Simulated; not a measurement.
# F6AgSnTi, a composed functional: a self-consistent calculation at fixed positions

Program: an electronic-structure code (development build), plane waves with its own PAW datasets. The cell is a crystal's, with a point defect. It was generated, and needn't be a real material.

## Input

Lengths are in Å, energies in eV and positions fractional. Keys for the starting density, mixing and convergence are left out.

```yaml
crystal:
  lattice:
    - [5.534457, 0.059363, 0.04595]
    - [-2.637126, 4.906496, -0.028932]
    - [0.085273, -2.949547, 5.264879]
  atoms:
    - { symbol: F, position: [0.246338, 0.835459, 0.72981] }
    - { symbol: F, position: [0.741777, 0.144496, 0.258928] }
    - { symbol: F, position: [0.577747, 0.455075, 0.717546] }
    - { symbol: F, position: [0.4189, 0.572448, 0.285219] }
    - { symbol: F, position: [0.871166, 0.104336, 0.716455] }
    - { symbol: F, position: [0.144423, 0.882091, 0.268853] }
    - { symbol: Ag, position: [0.00164, 0.00077, 0.011106] }
    - { symbol: Sn, position: [0.478148, 0.989779, 0.495217] }
    - { symbol: Ti, position: [0.792987, 0.561948, 0.351698] }
kpoints:
  mp_grid: { grid: [4, 4, 4], shift: [0.0, 0.0, 0.5] }
magnetization:
  spin_polarized: false
scf:
  occupations: { method: fermi_dirac, width: 0.0156 }
  lower_state_search: "off"
hamiltonian:
  pseudopotentials: { kind: paw }
  xc:
    exchange: { pbe: { weight: 1.0, kappa: 1.103, mu: 0.1698 } }
    correlation: pbe
basis:
  ecutwfc: 420
```

## Result

- Free energy: -20849.6159 eV per cell, -2316.6240 eV per atom (its zero depends on the PAW datasets)
- Energy extrapolated to zero smearing: -20849.6036 eV per cell
- Valence electrons: 87
- k-points at the start of the run: 32
- Spin: not polarised

Electrons near each atom are the smooth valence density's integral over a sphere (radii in Å: F 0.96, Ag 1.40, Sn 1.40, Ti 1.40). The spheres may overlap, only waves up to 11 Å⁻¹ are summed, and the values aren't ionic charges.

| Atom | Electrons |
|---|---|
| F 1 | 6.68 |
| F 2 | 6.72 |
| F 3 | 6.65 |
| F 4 | 6.74 |
| F 5 | 6.65 |
| F 6 | 6.75 |
| Ag 7 | 17.95 |
| Sn 8 | 12.61 |
| Ti 9 | 10.62 |

Long-wave Fourier components of the smooth valence density, as its integral over the cell times exp(-iG·r), in electrons:

| h k l | d, Å | Re | Im |
|---|---|---|---|
| 0 0 1 | 5.260 | -6.63 | -9.04 |
| 1 0 0 | 4.763 | 4.71 | 6.77 |
| 0 1 -1 | 4.619 | 5.59 | -7.72 |
| 1 -1 0 | 4.545 | 4.11 | -8.79 |
| 0 1 0 | 4.301 | 22.2 | 5.78 |
| 1 -1 1 | 4.076 | 20.3 | 5.50 |
| 1 0 -1 | 4.040 | 20.3 | -1.82 |
| 1 0 1 | 3.175 | 24.5 | -4.80 |
| 1 -1 -1 | 3.030 | 22.1 | 4.06 |
| 0 1 -2 | 2.989 | 22.8 | 6.96 |
| 1 1 -1 | 2.866 | 16.4 | 1.64 |
| 1 -2 1 | 2.781 | 7.65 | -2.20 |
| 2 -1 0 | 2.763 | 10.6 | 1.13 |
| 0 1 1 | 2.736 | 12.1 | 0.98 |

This state isn't known to be the ground state.
